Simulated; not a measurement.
# V, PBE: a self-consistent calculation at fixed positions

Program: an electronic-structure code (development build), plane waves with its own PAW datasets. The cell is a known structure type with other elements put in, then strained and with its atoms displaced. It was generated, and needn't be a real material.

## Input

Lengths are in Å, energies in eV and positions fractional. Keys for the starting density, mixing and convergence are left out.

```yaml
crystal:
  lattice:
    - [0.041552, 1.855575, 1.940802]
    - [2.02469, -0.040708, 2.023062]
    - [1.96723, 1.880374, 0.016753]
  atoms:
    - { symbol: V, position: [0.0019, 0.994649, 0.990951] }
kpoints:
  mp_grid: { grid: [8, 8, 8], shift: [0.5, 0.0, 0.0] }
magnetization:
  spin_polarized: true
scf:
  occupations: { method: fermi_dirac }
hamiltonian:
  pseudopotentials: { kind: paw }
  xc: pbe
basis:
  ecutwfc: 420
```

## Result

- Free energy: -2912.1851 eV per cell, -2912.1851 eV per atom (its zero depends on the PAW datasets)
- Energy extrapolated to zero smearing: -2912.1539 eV per cell
- Valence electrons: 13
- k-points at the start of the run: 256
- Spin: collinear, with every site's spin moment under 0.01 μB

Electrons near each atom are the smooth valence density's integral over a sphere (radii in Å: V 1.40). The spheres may overlap, only waves up to 11 Å⁻¹ are summed, and the values aren't ionic charges.

| Atom | Electrons |
|---|---|
| V 1 | 12.29 |

Long-wave Fourier components of the smooth valence density, as its integral over the cell times exp(-iG·r), in electrons:

| h k l | d, Å | Re | Im |
|---|---|---|---|
| 0 1 0 | 2.313 | 6.62 | 0.22 |
| 1 1 1 | 2.249 | 6.41 | 0.50 |
| 0 0 1 | 2.227 | 6.36 | 0.36 |
| 1 0 0 | 2.189 | 6.24 | -0.07 |
| 0 1 1 | 1.973 | 5.53 | 0.50 |
| 1 1 0 | 1.971 | 5.55 | 0.12 |
| 1 0 1 | 1.887 | 5.26 | 0.24 |
| 1 2 1 | 1.431 | 3.42 | 0.39 |
| 0 1 -1 | 1.387 | 3.25 | -0.08 |
| 1 -1 0 | 1.369 | 3.16 | -0.14 |
| 1 0 -1 | 1.361 | 3.10 | -0.21 |
| 1 1 2 | 1.359 | 3.09 | 0.42 |
| 2 1 1 | 1.341 | 3.02 | 0.20 |
| 1 2 0 | 1.213 | 2.29 | 0.13 |

This state isn't known to be the ground state.
